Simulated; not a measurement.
# Tm2Ga2Bi2O2I2, PBE: a self-consistent calculation at fixed positions

Program: an electronic-structure code (development build), plane waves with its own PAW datasets. The cell is a stack of two films. It was generated, and needn't be a real material.

## Input

Lengths are in Å, energies in eV and positions fractional. Keys for the starting density, mixing and convergence are left out.

```yaml
crystal:
  lattice:
    - [4.166586, -0.024754, 0.053931]
    - [-0.024753, 3.984245, 0.010367]
    - [0.178509, 0.034314, 13.733487]
  atoms:
    - { symbol: Tm, position: [0.439033, 0.214586, 0.131046] }
    - { symbol: Tm, position: [0.951113, 0.739225, 0.289432] }
    - { symbol: Ga, position: [0.483181, 0.182331, 0.376569] }
    - { symbol: Ga, position: [0.946863, 0.689196, 0.042453] }
    - { symbol: Bi, position: [0.862439, 0.08517, 0.635144] }
    - { symbol: Bi, position: [0.355947, 0.575828, 0.487123] }
    - { symbol: O, position: [0.857357, 0.562943, 0.557828] }
    - { symbol: O, position: [0.349679, 0.090457, 0.558188] }
    - { symbol: I, position: [0.868177, 0.099801, 0.929615] }
    - { symbol: I, position: [0.360658, 0.603109, 0.744356] }
kpoints:
  mp_grid: { grid: [4, 5, 2], shift: [0.0, 0.5, 0.5] }
magnetization:
  spin_polarized: false
scf:
  occupations: { method: fermi_dirac }
  lower_state_search: "off"
hamiltonian:
  pseudopotentials: { kind: paw }
  xc: pbe
basis:
  ecutwfc: 420
```

## Result

- Free energy: -74338.8554 eV per cell, -7433.8855 eV per atom (its zero depends on the PAW datasets)
- Energy extrapolated to zero smearing: -74338.4657 eV per cell
- Valence electrons: 148
- k-points at the start of the run: 20
- Spin: not polarised

Electrons near each atom are the smooth valence density's integral over a sphere (radii in Å: Tm 1.40, Ga 1.40, Bi 1.40, O 0.95, I 1.40). The spheres may overlap, only waves up to 11 Å⁻¹ are summed, and the values aren't ionic charges.

| Atom | Electrons |
|---|---|
| Tm 1 | 20.86 |
| Tm 2 | 20.86 |
| Ga 3 | 12.39 |
| Ga 4 | 12.29 |
| Bi 5 | 12.75 |
| Bi 6 | 13.10 |
| O 7 | 5.70 |
| O 8 | 5.71 |
| I 9 | 15.23 |
| I 10 | 15.19 |

Long-wave Fourier components of the smooth valence density, as its integral over the cell times exp(-iG·r), in electrons:

| h k l | d, Å | Re | Im |
|---|---|---|---|
| 0 0 1 | 13.730 | -7.72 | -13.1 |
| 0 0 2 | 6.865 | 4.43 | -12.7 |
| 0 0 3 | 4.577 | 11.2 | -1.21 |
| 1 0 0 | 4.165 | 0.67 | 0.06 |
| 1 0 1 | 4.015 | 10.6 | 11.0 |
| 0 1 0 | 3.984 | 2.50 | -0.40 |
| 1 0 -1 | 3.957 | 10.8 | 8.32 |
| 0 1 1 | 3.832 | 9.44 | -9.71 |
| 0 1 -1 | 3.821 | 8.39 | -5.09 |
| 1 0 2 | 3.603 | -4.66 | 13.5 |
| 1 0 -2 | 3.521 | 6.01 | -3.92 |
| 0 1 2 | 3.454 | -7.78 | -12.2 |
| 0 1 -2 | 3.438 | 14.2 | -13.6 |
| 0 0 4 | 3.433 | -2.86 | -11.6 |

This state isn't known to be the ground state.
